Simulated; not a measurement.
# CoBr2Pt6, PBE: a self-consistent calculation at fixed positions

Program: an electronic-structure code (development build), plane waves with its own PAW datasets. The cell is a known structure type with other elements put in, at an estimated volume. It was generated, and needn't be a real material.

## Input

Lengths are in Å, energies in eV and positions fractional. Keys for the starting density, mixing and convergence are left out.

```yaml
crystal:
  lattice:
    - [0.0, 4.454452, 0.0]
    - [5.876626, -2.227226, 0.0]
    - [3.09046, 0.0, -7.82555]
  atoms:
    - { symbol: Co, position: [0.0, 0.0, 0.0] }
    - { symbol: Br, position: [0.8148, 0.6126, 0.6554] }
    - { symbol: Br, position: [0.2022, 0.3874, 0.3446] }
    - { symbol: Pt, position: [0.673, 0.308, 0.89] }
    - { symbol: Pt, position: [0.365, 0.692, 0.11] }
    - { symbol: Pt, position: [0.978, 0.93, 0.723] }
    - { symbol: Pt, position: [0.048, 0.07, 0.277] }
    - { symbol: Pt, position: [0.708, 0.384, 0.436] }
    - { symbol: Pt, position: [0.324, 0.616, 0.564] }
kpoints:
  mp_grid: { grid: [4, 4, 3], shift: [0.0, 0.5, 0.0] }
magnetization:
  spin_polarized: false
scf:
  occupations: { method: methfessel_paxton, width: 0.0916 }
  lower_state_search: "off"
hamiltonian:
  pseudopotentials: { kind: paw }
  xc: pbe
basis:
  ecutwfc: 420
```

## Result

- Free energy: -85815.5197 eV per cell, -9535.0577 eV per atom (its zero depends on the PAW datasets)
- Energy extrapolated to zero smearing: -85815.5200 eV per cell
- Valence electrons: 139
- k-points at the start of the run: 16
- Spin: not polarised

Electrons near each atom are the smooth valence density's integral over a sphere (radii in Å: Co 1.39, Br 1.40, Pt 1.40). The spheres may overlap, only waves up to 11 Å⁻¹ are summed, and the values aren't ionic charges.

| Atom | Electrons |
|---|---|
| Co 1 | 16.29 |
| Br 2 | 7.36 |
| Br 3 | 7.36 |
| Pt 4 | 16.97 |
| Pt 5 | 16.97 |
| Pt 6 | 17.01 |
| Pt 7 | 17.01 |
| Pt 8 | 17.04 |
| Pt 9 | 17.04 |

Long-wave Fourier components of the smooth valence density, as its integral over the cell times exp(-iG·r), in electrons:

| h k l | d, Å | Re | Im |
|---|---|---|---|
| 0 0 1 | 7.825 | -1.10 | 0.00 |
| 0 1 1 | 5.536 | 19.4 | 0.00 |
| 0 1 0 | 5.466 | 1.54 | 0.00 |
| 1 0 0 | 4.125 | 18.5 | 0.52 |
| 1 -1 0 | 4.125 | 18.5 | 0.52 |
| 0 1 2 | 3.939 | 23.6 | 0.00 |
| 0 0 2 | 3.913 | 9.20 | 0.00 |
| 1 0 1 | 3.878 | -10.3 | 2.39 |
| 1 -1 -1 | 3.878 | -10.3 | 2.39 |
| 0 1 -1 | 3.864 | 30.3 | 0.00 |
| 1 0 -1 | 3.457 | 19.9 | -0.49 |
| 1 -1 1 | 3.457 | 19.9 | -0.49 |
| 1 0 2 | 3.058 | -42.1 | 5.77 |
| 1 -1 -2 | 3.058 | -42.1 | 5.77 |

This state isn't known to be the ground state.
